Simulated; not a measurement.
# Zn2F12Sn2, a composed functional: a self-consistent calculation at fixed positions

Program: an electronic-structure code (development build), plane waves with its own PAW datasets. The cell is a slab in vacuum. It was generated, and needn't be a real material.

## Input

Lengths are in Å, energies in eV and positions fractional. Keys for the starting density, mixing and convergence are left out.

```yaml
crystal:
  lattice:
    - [7.620152, 0.0, 0.0]
    - [-0.055313, -5.230102, 0.0]
    - [0.0, 0.0, 21.78782901]
  atoms:
    - { symbol: Zn, position: [0.26374, 0.759058, 0.42941107] }
    - { symbol: Zn, position: [0.752284, 0.257596, 0.56400454] }
    - { symbol: F, position: [0.873551, 0.050406, 0.46108034] }
    - { symbol: F, position: [0.385809, 0.560767, 0.59439866] }
    - { symbol: F, position: [0.98172, 0.572198, 0.44077222] }
    - { symbol: F, position: [0.497054, 0.066712, 0.56834378] }
    - { symbol: F, position: [0.173632, 0.163013, 0.39012607] }
    - { symbol: F, position: [0.663846, 0.678767, 0.52234873] }
    - { symbol: F, position: [0.631504, 0.480233, 0.39697596] }
    - { symbol: F, position: [0.154545, 0.987895, 0.52933474] }
    - { symbol: F, position: [0.528431, 0.970564, 0.42972593] }
    - { symbol: F, position: [0.042386, 0.473641, 0.55926293] }
    - { symbol: F, position: [0.323181, 0.36875, 0.47605977] }
    - { symbol: F, position: [0.888175, 0.88306, 0.60987394] }
    - { symbol: Sn, position: [0.779181, 0.735259, 0.43073707] }
    - { symbol: Sn, position: [0.277126, 0.272678, 0.5596294] }
kpoints:
  mp_grid: { grid: [3, 4, 1], shift: [0.0, 0.5, 0.0] }
magnetization:
  spin_polarized: false
scf:
  occupations: { method: gaussian, width: 0.0253 }
  lower_state_search: "off"
hamiltonian:
  pseudopotentials: { kind: paw }
  xc:
    exchange: { pbe: { weight: 1.0, kappa: 1.078, mu: 0.1445 } }
    correlation: lyp
efield:
  axis: 3
  dipole_correction: true
  amplitude: 0.296
basis:
  ecutwfc: 420
```

## Result

- Free energy: -28114.7080 eV per cell, -1757.1693 eV per atom (its zero depends on the PAW datasets)
- Energy extrapolated to zero smearing: -28114.7080 eV per cell
- Valence electrons: 136
- k-points at the start of the run: 6
- Spin: not polarised

Electrons near each atom are the smooth valence density's integral over a sphere (radii in Å: Zn 1.40, F 0.96, Sn 1.40). The spheres may overlap, only waves up to 11 Å⁻¹ are summed, and the values aren't ionic charges.

| Atom | Electrons |
|---|---|
| Zn 1 | 10.47 |
| Zn 2 | 10.47 |
| F 3 | 6.68 |
| F 4 | 6.69 |
| F 5 | 6.76 |
| F 6 | 6.66 |
| F 7 | 6.53 |
| F 8 | 6.60 |
| F 9 | 6.68 |
| F 10 | 6.71 |
| F 11 | 6.58 |
| F 12 | 6.62 |
| F 13 | 6.71 |
| F 14 | 6.50 |
| Sn 15 | 12.94 |
| Sn 16 | 12.95 |

Long-wave Fourier components of the smooth valence density, as the integral over the cell of the density times exp(-iG·r), in electrons:

| h k l | d, Å | Re | Im |
|---|---|---|---|
| 0 0 1 | 21.788 | -122 | -2.10 |
| 0 0 2 | 10.894 | 85.1 | 2.99 |
| 1 0 0 | 7.620 | -0.07 | -2.10 |
| 0 0 3 | 7.263 | -37.0 | -2.10 |
| 1 0 1 | 7.193 | 1.08 | 1.72 |
| 1 0 -1 | 7.193 | -1.14 | 2.51 |
| 1 0 2 | 6.244 | -2.39 | -0.83 |
| 1 0 -2 | 6.244 | 3.28 | -3.46 |
| 0 0 4 | 5.447 | -7.73 | -0.29 |
| 1 0 3 | 5.257 | 3.81 | -0.72 |
| 1 0 -3 | 5.257 | -6.54 | 5.03 |
| 0 1 0 | 5.230 | -0.99 | 0.32 |
| 0 1 1 | 5.086 | 9.88 | 0.32 |
| 0 1 -1 | 5.086 | -8.03 | -0.30 |

This state isn't known to be the ground state.
